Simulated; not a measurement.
# F12Sb2Ag, r2SCAN: a self-consistent calculation at fixed positions

Program: an electronic-structure code (development build), plane waves with its own PAW datasets. The cell is a known structure type with other elements put in, at an estimated volume. It was generated, and needn't be a real material.

## Input

Lengths are in Å, energies in eV and positions fractional. Keys for the starting density, mixing and convergence are left out.

```yaml
crystal:
  lattice:
    - [5.087887, 0.0, 0.0]
    - [2.292114, 4.933418, 0.0]
    - [0.16267, 2.23519, 8.418016]
  atoms:
    - { symbol: F, position: [0.323, 0.245, 0.223] }
    - { symbol: F, position: [0.677, 0.755, 0.777] }
    - { symbol: F, position: [0.134, 0.789, 0.286] }
    - { symbol: F, position: [0.866, 0.211, 0.714] }
    - { symbol: F, position: [0.682, 0.764, 0.126] }
    - { symbol: F, position: [0.318, 0.236, 0.874] }
    - { symbol: F, position: [0.771, 0.237, 0.37] }
    - { symbol: F, position: [0.229, 0.763, 0.63] }
    - { symbol: Sb, position: [0.7261, 0.01872, 0.22639] }
    - { symbol: Sb, position: [0.2739, 0.98128, 0.77361] }
    - { symbol: F, position: [0.684, 0.773, 0.427] }
    - { symbol: F, position: [0.316, 0.227, 0.573] }
    - { symbol: F, position: [0.8, 0.25, 0.048] }
    - { symbol: F, position: [0.2, 0.75, 0.952] }
    - { symbol: Ag, position: [0.5, 0.5, 0.5] }
kpoints:
  mp_grid: { grid: [4, 4, 2], shift: [0.0, 0.5, 0.0] }
magnetization:
  spin_polarized: false
scf:
  occupations: { method: fermi_dirac }
  lower_state_search: "off"
hamiltonian:
  pseudopotentials: { kind: paw }
  xc: r2scan
basis:
  ecutwfc: 500
```

## Result

- Free energy: -30317.4346 eV per cell, -2021.1623 eV per atom (its zero depends on the PAW datasets)
- Energy extrapolated to zero smearing: -30317.3741 eV per cell
- Valence electrons: 133
- k-points at the start of the run: 16
- Spin: not polarised

Electrons near each atom are the smooth valence density's integral over a sphere (radii in Å: F 0.96, Sb 1.40, Ag 1.40). The spheres may overlap, only waves up to 11 Å⁻¹ are summed, and the values aren't ionic charges.

| Atom | Electrons |
|---|---|
| F 1 | 6.73 |
| F 2 | 6.73 |
| F 3 | 6.75 |
| F 4 | 6.75 |
| F 5 | 6.73 |
| F 6 | 6.73 |
| F 7 | 6.75 |
| F 8 | 6.75 |
| Sb 9 | 13.95 |
| Sb 10 | 13.95 |
| F 11 | 6.76 |
| F 12 | 6.76 |
| F 13 | 6.72 |
| F 14 | 6.72 |
| Ag 15 | 18.02 |

Long-wave Fourier components of the smooth valence density, as the integral over the cell of the density times exp(-iG·r), in electrons:

| h k l | d, Å | Re | Im |
|---|---|---|---|
| 0 0 1 | 8.418 | -13.3 | 0.00 |
| 0 1 0 | 4.768 | 14.2 | 0.00 |
| 0 1 1 | 4.698 | 15.1 | 0.00 |
| 1 0 0 | 4.594 | -20.7 | 0.00 |
| 1 1 0 | 4.379 | 14.6 | 0.00 |
| 0 0 2 | 4.209 | -11.4 | 0.00 |
| 1 0 -1 | 4.202 | -11.1 | 0.00 |
| 1 1 1 | 4.140 | 11.4 | 0.00 |
| 1 0 1 | 3.882 | 39.8 | 0.00 |
| 0 1 -1 | 3.756 | 16.3 | 0.00 |
| 1 1 -1 | 3.671 | -37.2 | 0.00 |
| 0 1 2 | 3.655 | -36.7 | 0.00 |
| 1 1 2 | 3.284 | 18.0 | 0.00 |
| 1 0 -2 | 3.260 | -15.2 | 0.00 |

This state isn't known to be the ground state.
